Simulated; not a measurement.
# Ho2Ga6, r2SCAN: a self-consistent calculation at fixed positions

Program: an electronic-structure code (development build), plane waves with its own PAW datasets. The cell matches entry 1522286 of the Crystallography Open Database, at 0.960 times its volume per atom.

## Input

Lengths are in Å, energies in eV and positions fractional. Keys for the starting density, mixing and convergence are left out.

```yaml
crystal:
  lattice:
    - [4.16896259, 0.0, 0.0]
    - [0.0, 4.16896259, 0.0]
    - [0.0, 0.0, 8.33792518]
  atoms:
    - { symbol: Ho, position: [0.0, 0.0, 0.0], spin: 4.0 }
    - { symbol: Ho, position: [0.0, 0.0, 0.5], spin: -4.0 }
    - { symbol: Ga, position: [0.0, 0.5, 0.25], spin: 0.0 }
    - { symbol: Ga, position: [0.0, 0.5, 0.75], spin: 0.0 }
    - { symbol: Ga, position: [0.5, 0.0, 0.25], spin: 0.0 }
    - { symbol: Ga, position: [0.5, 0.0, 0.75], spin: 0.0 }
    - { symbol: Ga, position: [0.5, 0.5, 0.0], spin: 0.0 }
    - { symbol: Ga, position: [0.5, 0.5, 0.5], spin: 0.0 }
kpoints:
  mp_grid: { grid: [4, 4, 2], shift: [0.0, 0.0, 0.5] }
magnetization:
  spin_polarized: true
scf:
  occupations: { method: fermi_dirac }
hamiltonian:
  pseudopotentials: { kind: paw }
  xc: r2scan
basis:
  ecutwfc: 500
```

## Result

- Free energy: -45409.9205 eV per cell, -5676.2401 eV per atom (its zero depends on the PAW datasets)
- Energy extrapolated to zero smearing: -45409.8610 eV per cell
- Valence electrons: 120
- k-points at the start of the run: 16 (the crystal's symmetry wasn't imposed)
- Spin: collinear
- Total spin moment of the cell: about 0.0 μB

Electrons near each atom are the smooth valence density's integral over a sphere (radii in Å: Ho 1.40, Ga 1.40). The spheres may overlap, only waves up to 11 Å⁻¹ are summed, and the values aren't ionic charges. The spin moments are the program's own, from other spheres that don't overlap.

| Atom | Electrons | Spin moment, μB |
|---|---|---|
| Ho 1 | 18.98 | 3.95 |
| Ho 2 | 18.98 | -3.95 |
| Ga 3 | 12.08 | 0.00 |
| Ga 4 | 12.08 | 0.00 |
| Ga 5 | 12.07 | 0.00 |
| Ga 6 | 12.07 | 0.00 |
| Ga 7 | 12.07 | 0.00 |
| Ga 8 | 12.07 | 0.00 |

Long-wave Fourier components of the smooth valence density, as its integral over the cell times exp(-iG·r), in electrons:

| h k l | d, Å | Re | Im |
|---|---|---|---|
| 0 0 2 | 4.169 | 11.4 | 0.00 |
| 0 1 0 | 4.169 | 11.4 | 0.00 |
| 1 0 0 | 4.169 | 11.4 | 0.00 |
| 0 1 2 | 2.948 | 8.39 | 0.00 |
| 0 1 -2 | 2.948 | 8.39 | 0.00 |
| 1 0 2 | 2.948 | 8.38 | 0.00 |
| 1 0 -2 | 2.948 | 8.39 | 0.00 |
| 1 1 0 | 2.948 | 8.37 | 0.00 |
| 1 -1 0 | 2.948 | 8.37 | 0.00 |
| 1 1 2 | 2.407 | 69.9 | 0.00 |
| 1 1 -2 | 2.407 | 69.9 | 0.00 |
| 1 -1 2 | 2.407 | 69.9 | 0.00 |
| 1 -1 -2 | 2.407 | 69.9 | 0.00 |
| 0 0 4 | 2.084 | 62.1 | 0.00 |

This state isn't known to be the ground state. An open f shell has many self-consistent states, and a run often ends in a higher one.
